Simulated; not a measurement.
# Ni9Dy3, a composed functional: a self-consistent calculation at fixed positions

Program: an electronic-structure code (development build), plane waves with its own PAW datasets. The cell is disordered. It was generated, and needn't be a real material.

## Input

Lengths are in Å, energies in eV and positions fractional. Keys for the starting density, mixing and convergence are left out.

```yaml
crystal:
  lattice:
    - [6.534103, 0.059203, -0.218657]
    - [-0.332435, 5.524556, -1.591742]
    - [-0.974761, 0.139405, 5.295656]
  atoms:
    - { symbol: Ni, position: [0.065627, 0.282401, 0.583174] }
    - { symbol: Ni, position: [0.358983, 0.407592, 0.389088] }
    - { symbol: Ni, position: [0.013, 0.34063, 0.195797] }
    - { symbol: Ni, position: [0.966027, 0.539361, 0.903949] }
    - { symbol: Ni, position: [0.82753, 0.542579, 0.480218] }
    - { symbol: Ni, position: [0.723723, 0.873305, 0.365382] }
    - { symbol: Dy, position: [0.604499, 0.190842, 0.08618] }
    - { symbol: Dy, position: [0.01498, 0.954119, 0.82211] }
    - { symbol: Ni, position: [0.701368, 0.236613, 0.623727] }
    - { symbol: Ni, position: [0.36433, 0.100811, 0.604616] }
    - { symbol: Ni, position: [0.115994, 0.826188, 0.304675] }
    - { symbol: Dy, position: [0.565504, 0.642935, 0.867181] }
kpoints:
  mp_grid: { grid: [3, 3, 4], shift: [0.5, 0.0, 0.5] }
magnetization:
  spin_polarized: false
scf:
  occupations: { method: fermi_dirac, width: 0.143 }
  lower_state_search: "off"
hamiltonian:
  pseudopotentials: { kind: paw }
  xc: { exchange: { b88: 0.24, pbe: 0.76 }, correlation: pbesol }
basis:
  ecutwfc: 420
```

## Result

- Free energy: -84485.5741 eV per cell, -7040.4645 eV per atom (its zero depends on the PAW datasets)
- Energy extrapolated to zero smearing: -84483.4973 eV per cell
- Valence electrons: 222
- k-points at the start of the run: 18
- Spin: not polarised

Electrons near each atom are the smooth valence density's integral over a sphere (radii in Å: Ni 1.38, Dy 1.40). The spheres may overlap, only waves up to 11 Å⁻¹ are summed, and the values aren't ionic charges.

| Atom | Electrons |
|---|---|
| Ni 1 | 18.13 |
| Ni 2 | 17.63 |
| Ni 3 | 18.14 |
| Ni 4 | 18.15 |
| Ni 5 | 18.12 |
| Ni 6 | 17.75 |
| Dy 7 | 18.22 |
| Dy 8 | 18.19 |
| Ni 9 | 18.10 |
| Ni 10 | 17.84 |
| Ni 11 | 17.48 |
| Dy 12 | 18.07 |

Long-wave Fourier components of the smooth valence density, as its integral over the cell times exp(-iG·r), in electrons:

| h k l | d, Å | Re | Im |
|---|---|---|---|
| 1 0 0 | 6.358 | 26.9 | 22.3 |
| 0 1 0 | 5.570 | -12.1 | -28.2 |
| 0 0 1 | 5.094 | -31.8 | 2.13 |
| 1 0 -1 | 4.513 | 7.55 | 9.42 |
| 1 -1 0 | 4.402 | -2.81 | -16.6 |
| 0 1 -1 | 4.340 | -8.86 | 13.5 |
| 1 1 0 | 4.005 | -18.3 | -0.52 |
| 1 1 -1 | 3.807 | -8.85 | -5.10 |
| 1 0 1 | 3.593 | -3.63 | 3.78 |
| 1 -1 1 | 3.398 | -0.23 | 9.04 |
| 0 1 1 | 3.362 | 2.78 | 21.4 |
| 1 -1 -1 | 3.268 | -24.8 | -0.83 |
| 2 0 0 | 3.179 | 25.7 | -19.0 |
| 2 0 -1 | 3.027 | 54.4 | -41.4 |

This state isn't known to be the ground state.
